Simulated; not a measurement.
# Ge4Ni2Tb2, PBE: a self-consistent calculation at fixed positions

Program: an electronic-structure code (development build), plane waves with its own PAW datasets. The cell is strained, with displaced atoms. It was generated, and needn't be a real material.

## Input

Lengths are in Å, energies in eV and positions fractional. Keys for the starting density, mixing and convergence are left out.

```yaml
crystal:
  lattice:
    - [4.012296, 2.6e-05, 1.5e-05]
    - [2.006096, -7.989098, 0.000108]
    - [-1.5e-05, 5.0e-05, -3.93732]
  atoms:
    - { symbol: Ge, position: [0.48538, 0.10467, 0.774661] }
    - { symbol: Ge, position: [0.513815, 0.897386, 0.274577] }
    - { symbol: Ge, position: [0.665469, 0.508911, 0.707277] }
    - { symbol: Ge, position: [0.216619, 0.507663, 0.303255] }
    - { symbol: Ni, position: [0.317234, 0.404717, 0.804177] }
    - { symbol: Ni, position: [0.68452, 0.641653, 0.26839] }
    - { symbol: Tb, position: [0.208459, 0.780759, 0.730647] }
    - { symbol: Tb, position: [0.862761, 0.219999, 0.289162] }
kpoints:
  mp_grid: { grid: [5, 3, 5], shift: [0.0, 0.5, 0.5] }
magnetization:
  spin_polarized: false
scf:
  occupations: { method: fermi_dirac }
  lower_state_search: "off"
hamiltonian:
  pseudopotentials: { kind: paw }
  xc: pbe
basis:
  ecutwfc: 420
```

## Result

- Free energy: -48736.1467 eV per cell, -6092.0183 eV per atom (its zero depends on the PAW datasets)
- Energy extrapolated to zero smearing: -48735.3651 eV per cell
- Valence electrons: 130
- k-points at the start of the run: 38
- Spin: not polarised

Electrons near each atom are the smooth valence density's integral over a sphere (radii in Å: Ge 1.40, Ni 1.38, Tb 1.40). The spheres may overlap, only waves up to 11 Å⁻¹ are summed, and the values aren't ionic charges.

| Atom | Electrons |
|---|---|
| Ge 1 | 13.16 |
| Ge 2 | 13.55 |
| Ge 3 | 14.61 |
| Ge 4 | 13.97 |
| Ni 5 | 18.98 |
| Ni 6 | 18.77 |
| Tb 7 | 17.23 |
| Tb 8 | 17.00 |

Long-wave Fourier components of the smooth valence density, as its integral over the cell times exp(-iG·r), in electrons:

| h k l | d, Å | Re | Im |
|---|---|---|---|
| 0 1 0 | 7.989 | -23.8 | 4.92 |
| 0 2 0 | 3.995 | 4.33 | -3.00 |
| 0 0 1 | 3.937 | -8.38 | -0.18 |
| 1 0 0 | 3.892 | -25.0 | -4.18 |
| 1 1 0 | 3.892 | 0.91 | -3.34 |
| 0 1 -1 | 3.532 | -4.15 | -2.40 |
| 0 1 1 | 3.532 | 8.91 | -7.28 |
| 1 -1 0 | 3.205 | -4.91 | 9.08 |
| 1 2 0 | 3.205 | 11.3 | -7.45 |
| 0 2 -1 | 2.804 | 14.6 | -3.15 |
| 0 2 1 | 2.804 | -14.3 | 10.9 |
| 1 1 -1 | 2.768 | 18.5 | -3.43 |
| 1 0 -1 | 2.768 | -29.6 | 4.85 |
| 1 0 1 | 2.768 | 24.4 | -15.9 |

This state isn't known to be the ground state.
